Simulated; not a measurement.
# As2CaZn2, HSE06: a self-consistent calculation at fixed positions

Program: an electronic-structure code (development build), plane waves with its own PAW datasets. The cell is strained, with displaced atoms. It was generated, and needn't be a real material.

## Input

Lengths are in Å, energies in eV and positions fractional. Keys for the starting density, mixing and convergence are left out.

```yaml
crystal:
  lattice:
    - [4.28594, -0.00038, -0.014719]
    - [-2.143299, 3.679182, 0.00889]
    - [-0.024791, 0.002977, 7.190401]
  atoms:
    - { symbol: As, position: [0.33132, 0.684783, 0.259996] }
    - { symbol: As, position: [0.619015, 0.253688, 0.743887] }
    - { symbol: Ca, position: [0.025822, 0.071046, 0.018275] }
    - { symbol: Zn, position: [0.368383, 0.732495, 0.598362] }
    - { symbol: Zn, position: [0.695182, 0.413087, 0.377629] }
kpoints:
  mp_grid: { grid: [3, 3, 2], shift: [0, 0, 0] }
magnetization:
  spin_polarized: false
scf:
  occupations: { method: cold, width: 0.154 }
hamiltonian:
  pseudopotentials: { kind: paw }
  xc: hse06
basis:
  ecutwfc: 420
```

## Result

The hybrid ran on the mesh above. Its free energy and density were then corrected to a 5×5×3 mesh, by adding the change that a PBE run showed between the two meshes.

- Free energy: -18172.9513 eV per cell, -3634.5903 eV per atom (its zero depends on the PAW datasets)
- Valence electrons: 64
- k-points at the start of the run: 10
- Spin: not polarised

Electrons near each atom are the smooth valence density's integral over a sphere (radii in Å: As 1.40, Ca 1.40, Zn 1.40). The spheres may overlap, only waves up to 11 Å⁻¹ are summed, and the values aren't ionic charges.

| Atom | Electrons |
|---|---|
| As 1 | 14.26 |
| As 2 | 14.23 |
| Ca 3 | 8.38 |
| Zn 4 | 11.36 |
| Zn 5 | 11.14 |

Long-wave Fourier components of the smooth valence density, as its integral over the cell times exp(-iG·r), in electrons:

| h k l | d, Å | Re | Im |
|---|---|---|---|
| 0 0 1 | 7.190 | -9.81 | -2.16 |
| 1 -1 0 | 3.704 | -16.3 | 0.29 |
| 1 0 0 | 3.703 | -17.0 | -1.38 |
| 0 1 0 | 3.679 | -7.89 | 0.57 |
| 0 0 2 | 3.595 | -13.0 | -0.43 |
| 1 -1 -1 | 3.301 | 5.49 | 5.66 |
| 1 0 -1 | 3.300 | 20.7 | 3.33 |
| 1 0 1 | 3.285 | 6.29 | -6.02 |
| 1 -1 1 | 3.284 | 19.2 | -1.16 |
| 0 1 1 | 3.276 | 23.7 | 1.47 |
| 0 1 -1 | 3.274 | -0.15 | -14.7 |
| 1 -1 -2 | 2.588 | 2.27 | 0.64 |
| 1 0 -2 | 2.587 | 25.2 | -1.87 |
| 1 0 2 | 2.572 | 2.46 | 0.51 |

This state isn't known to be the ground state.
